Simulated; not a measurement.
# F6GeEu2, PBE: a self-consistent calculation at fixed positions

Program: an electronic-structure code (development build), plane waves with its own PAW datasets. The cell is a known structure type with other elements put in, at an estimated volume. It was generated, and needn't be a real material.

## Input

Lengths are in Å, energies in eV and positions fractional. Keys for the starting density, mixing and convergence are left out.

```yaml
crystal:
  lattice:
    - [0.0, 4.07523438, 4.07523438]
    - [4.07523438, 0.0, 4.07523438]
    - [4.07523438, 4.07523438, 0.0]
  atoms:
    - { symbol: F, position: [0.79325, 0.20675, 0.20675] }
    - { symbol: F, position: [0.20675, 0.79325, 0.20675] }
    - { symbol: F, position: [0.20675, 0.79325, 0.79325] }
    - { symbol: F, position: [0.79325, 0.20675, 0.79325] }
    - { symbol: F, position: [0.20675, 0.20675, 0.79325] }
    - { symbol: F, position: [0.79325, 0.79325, 0.20675] }
    - { symbol: Ge, position: [0.0, 0.0, 0.0] }
    - { symbol: Eu, position: [0.25, 0.25, 0.25] }
    - { symbol: Eu, position: [0.75, 0.75, 0.75] }
kpoints:
  mp_grid: { grid: [4, 4, 4], shift: [0.0, 0.0, 0.0] }
magnetization:
  spin_polarized: true
scf:
  occupations: { method: fermi_dirac }
hamiltonian:
  pseudopotentials: { kind: paw }
  xc: pbe
basis:
  ecutwfc: 420
```

## Result

- Free energy: -26679.9980 eV per cell, -2964.4442 eV per atom (its zero depends on the PAW datasets)
- Energy extrapolated to zero smearing: -26679.9494 eV per cell
- Valence electrons: 90
- k-points at the start of the run: 8
- Spin: collinear
- Total spin moment of the cell: about 15.5 μB

Electrons near each atom are the smooth valence density's integral over a sphere (radii in Å: F 0.96, Ge 1.40, Eu 1.40). The spheres may overlap, only waves up to 11 Å⁻¹ are summed, and the values aren't ionic charges. The spin moments are the program's own, from other spheres that don't overlap.

| Atom | Electrons | Spin moment, μB |
|---|---|---|
| F 1 | 6.85 | 0.02 |
| F 2 | 6.85 | 0.02 |
| F 3 | 6.85 | 0.02 |
| F 4 | 6.85 | 0.02 |
| F 5 | 6.85 | 0.02 |
| F 6 | 6.85 | 0.02 |
| Ge 7 | 17.96 | 0.00 |
| Eu 8 | 14.88 | 7.09 |
| Eu 9 | 14.88 | 7.09 |

Long-wave Fourier components of the smooth valence density, as its integral over the cell times exp(-iG·r), in electrons:

| h k l | d, Å | Re | Im |
|---|---|---|---|
| 0 0 1 | 4.706 | 21.6 | 0.00 |
| 0 1 0 | 4.706 | 21.6 | 0.00 |
| 1 0 0 | 4.706 | 21.6 | 0.00 |
| 1 1 1 | 4.706 | 21.6 | 0.00 |
| 0 1 1 | 4.075 | 0.63 | 0.00 |
| 1 0 1 | 4.075 | 0.63 | 0.00 |
| 1 1 0 | 4.075 | 0.63 | 0.00 |
| 0 1 -1 | 2.882 | 20.6 | 0.00 |
| 1 0 -1 | 2.882 | 20.6 | 0.00 |
| 1 1 2 | 2.882 | 20.6 | 0.00 |
| 1 2 1 | 2.882 | 20.6 | 0.00 |
| 1 -1 0 | 2.882 | 20.6 | 0.00 |
| 2 1 1 | 2.882 | 20.6 | 0.00 |
| 0 1 2 | 2.458 | 6.61 | 0.00 |

This state isn't known to be the ground state.
